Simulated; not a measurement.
# SrGa6, a composed functional: a self-consistent calculation at fixed positions

Program: an electronic-structure code (development build), plane waves with its own PAW datasets. The cell is a known structure type with other elements put in, then strained and with its atoms displaced. It was generated, and needn't be a real material.

## Input

Lengths are in Å, energies in eV and positions fractional. Keys for the starting density, mixing and convergence are left out.

```yaml
crystal:
  lattice:
    - [5.296161, -0.007497, 0.058765]
    - [-0.007497, 5.272362, 0.081214]
    - [0.058765, 0.081214, 5.290804]
  atoms:
    - { symbol: Sr, position: [0.004907, 0.989861, 0.004823] }
    - { symbol: Ga, position: [0.198056, 0.497928, 0.49813] }
    - { symbol: Ga, position: [0.496916, 0.200264, 0.489737] }
    - { symbol: Ga, position: [0.791456, 0.503707, 0.502766] }
    - { symbol: Ga, position: [0.502686, 0.791115, 0.499352] }
    - { symbol: Ga, position: [0.506461, 0.503781, 0.207994] }
    - { symbol: Ga, position: [0.503002, 0.493717, 0.798321] }
kpoints:
  mp_grid: { grid: [4, 4, 4], shift: [0.5, 0.5, 0.0] }
magnetization:
  spin_polarized: false
scf:
  occupations: { method: fermi_dirac }
  lower_state_search: "off"
hamiltonian:
  pseudopotentials: { kind: paw }
  xc: { exchange: r2scan, correlation: pbe }
basis:
  ecutwfc: 500
```

## Result

- Free energy: -26288.0436 eV per cell, -3755.4348 eV per atom (its zero depends on the PAW datasets)
- Energy extrapolated to zero smearing: -26288.0397 eV per cell
- Valence electrons: 88
- k-points at the start of the run: 32
- Spin: not polarised

Electrons near each atom are the smooth valence density's integral over a sphere (radii in Å: Sr 1.40, Ga 1.40). The spheres may overlap, only waves up to 11 Å⁻¹ are summed, and the values aren't ionic charges.

| Atom | Electrons |
|---|---|
| Sr 1 | 7.83 |
| Ga 2 | 13.00 |
| Ga 3 | 13.06 |
| Ga 4 | 13.21 |
| Ga 5 | 13.18 |
| Ga 6 | 13.19 |
| Ga 7 | 13.05 |

Long-wave Fourier components of the smooth valence density, as its integral over the cell times exp(-iG·r), in electrons:

| h k l | d, Å | Re | Im |
|---|---|---|---|
| 1 0 0 | 5.295 | -31.8 | 0.64 |
| 0 0 1 | 5.288 | -32.1 | -1.06 |
| 0 1 0 | 5.271 | -32.0 | 0.57 |
| 0 1 1 | 3.792 | 14.7 | -0.30 |
| 1 0 1 | 3.784 | 14.4 | 0.46 |
| 1 -1 0 | 3.742 | 15.0 | -1.38 |
| 1 1 0 | 3.729 | 13.6 | -0.61 |
| 1 0 -1 | 3.701 | 14.3 | -0.82 |
| 0 1 -1 | 3.677 | 14.3 | 0.34 |
| 1 1 1 | 3.103 | 21.3 | 0.36 |
| 1 -1 -1 | 3.063 | 19.7 | -0.51 |
| 1 -1 1 | 3.046 | 19.8 | -0.68 |
| 1 1 -1 | 2.995 | 20.7 | 0.42 |
| 2 0 0 | 2.648 | 23.6 | -2.15 |

This state isn't known to be the ground state.
